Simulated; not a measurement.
# PbCa3N, r2SCAN: a self-consistent calculation at fixed positions

Program: an electronic-structure code (development build), plane waves with its own PAW datasets. The cell is a known structure type with other elements put in, then strained and with its atoms displaced. It was generated, and needn't be a real material.

## Input

Lengths are in Å, energies in eV and positions fractional. Keys for the starting density, mixing and convergence are left out.

```yaml
crystal:
  lattice:
    - [4.768057, 0.094852, -0.098886]
    - [0.094852, 4.948922, -0.021478]
    - [-0.098886, -0.021478, 4.803254]
  atoms:
    - { symbol: Pb, position: [0.45193, 0.455424, 0.501448] }
    - { symbol: Ca, position: [0.496225, 0.023949, 0.015591] }
    - { symbol: Ca, position: [0.997091, 0.512414, 0.983403] }
    - { symbol: Ca, position: [0.971162, 0.004979, 0.483546] }
    - { symbol: "N", position: [0.998678, 0.992126, 0.007959] }
kpoints:
  mp_grid: { grid: [4, 4, 4], shift: [0.0, 0.0, 0.5] }
magnetization:
  spin_polarized: false
scf:
  occupations: { method: cold, width: 0.1823 }
  lower_state_search: "off"
hamiltonian:
  pseudopotentials: { kind: paw }
  xc: r2scan
basis:
  ecutwfc: 500
```

## Result

- Free energy: -17774.8895 eV per cell, -3554.9779 eV per atom (its zero depends on the PAW datasets)
- Energy extrapolated to zero smearing: -17774.8875 eV per cell
- Valence electrons: 49
- k-points at the start of the run: 32
- Spin: not polarised

Electrons near each atom are the smooth valence density's integral over a sphere (radii in Å: Pb 1.40, Ca 1.40, N 1.02). The spheres may overlap, only waves up to 11 Å⁻¹ are summed, and the values aren't ionic charges.

| Atom | Electrons |
|---|---|
| Pb 1 | 12.21 |
| Ca 2 | 8.59 |
| Ca 3 | 8.53 |
| Ca 4 | 8.58 |
| N 5 | 4.80 |

Long-wave Fourier components of the smooth valence density, as its integral over the cell times exp(-iG·r), in electrons:

| h k l | d, Å | Re | Im |
|---|---|---|---|
| 0 1 0 | 4.946 | 1.72 | -3.61 |
| 0 0 1 | 4.800 | 1.34 | -0.87 |
| 1 0 0 | 4.762 | 1.73 | -1.87 |
| 1 1 0 | 3.499 | 5.05 | 7.15 |
| 0 1 -1 | 3.458 | 6.18 | 4.51 |
| 1 0 -1 | 3.452 | 6.01 | 1.10 |
| 0 1 1 | 3.432 | 5.87 | 0.16 |
| 1 -1 0 | 3.366 | 6.20 | -0.34 |
| 1 0 1 | 3.313 | 5.97 | 1.71 |
| 1 1 -1 | 2.877 | -18.7 | -2.80 |
| 1 -1 -1 | 2.787 | -19.1 | -2.13 |
| 1 1 1 | 2.781 | -17.9 | -4.07 |
| 1 -1 1 | 2.725 | -18.6 | -3.41 |
| 0 2 0 | 2.473 | 21.7 | 1.02 |

This state isn't known to be the ground state.
